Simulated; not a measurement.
# LaCu2, PBE: a self-consistent calculation at fixed positions

Program: an electronic-structure code (development build), plane waves with its own PAW datasets. The cell matches entry 1524225 of the Crystallography Open Database, at 1.002 times its volume per atom.

## Input

Lengths are in Å, energies in eV and positions fractional. Keys for the starting density, mixing and convergence are left out.

```yaml
crystal:
  lattice:
    - [2.173945, 3.765382, 0.0]
    - [-2.173945, 3.765382, 0.0]
    - [0.0, 0.0, 3.82154]
  atoms:
    - { symbol: La, position: [0.0, 0.0, 0.0] }
    - { symbol: Cu, position: [0.3333, 0.3334, 0.5] }
    - { symbol: Cu, position: [0.6666, 0.6667, 0.5] }
kpoints:
  mp_grid: { grid: [5, 5, 5], shift: [0.0, 0.0, 0.0] }
magnetization:
  spin_polarized: false
scf:
  occupations: { method: fermi_dirac }
  lower_state_search: "off"
hamiltonian:
  pseudopotentials: { kind: paw }
  xc: pbe
basis:
  ecutwfc: 420
```

## Result

- Free energy: -19501.1615 eV per cell, -6500.3872 eV per atom (its zero depends on the PAW datasets)
- Energy extrapolated to zero smearing: -19501.1347 eV per cell
- Valence electrons: 49
- k-points at the start of the run: 27
- Spin: not polarised

Electrons near each atom are the smooth valence density's integral over a sphere (radii in Å: La 1.40, Cu 1.40). The spheres may overlap, only waves up to 11 Å⁻¹ are summed, and the values aren't ionic charges.

| Atom | Electrons |
|---|---|
| La 1 | 8.29 |
| Cu 2 | 18.56 |
| Cu 3 | 18.56 |

Long-wave Fourier components of the smooth valence density, as its integral over the cell times exp(-iG·r), in electrons:

| h k l | d, Å | Re | Im |
|---|---|---|---|
| 0 0 1 | 3.821 | -26.4 | 0.00 |
| 0 1 0 | 3.765 | -10.4 | 0.01 |
| 1 0 0 | 3.765 | -10.4 | -0.01 |
| 1 1 0 | 3.765 | -10.4 | 0.00 |
| 0 1 1 | 2.682 | 17.0 | 0.00 |
| 0 1 -1 | 2.682 | 17.0 | 0.00 |
| 1 0 1 | 2.682 | 17.0 | 0.00 |
| 1 0 -1 | 2.682 | 17.0 | 0.00 |
| 1 1 1 | 2.682 | 17.0 | 0.00 |
| 1 1 -1 | 2.682 | 17.0 | 0.00 |
| 1 -1 0 | 2.174 | 26.0 | 0.02 |
| 1 2 0 | 2.174 | 26.0 | -0.01 |
| 2 1 0 | 2.174 | 26.0 | 0.01 |
| 0 0 2 | 1.911 | 23.0 | 0.00 |

This state isn't known to be the ground state.
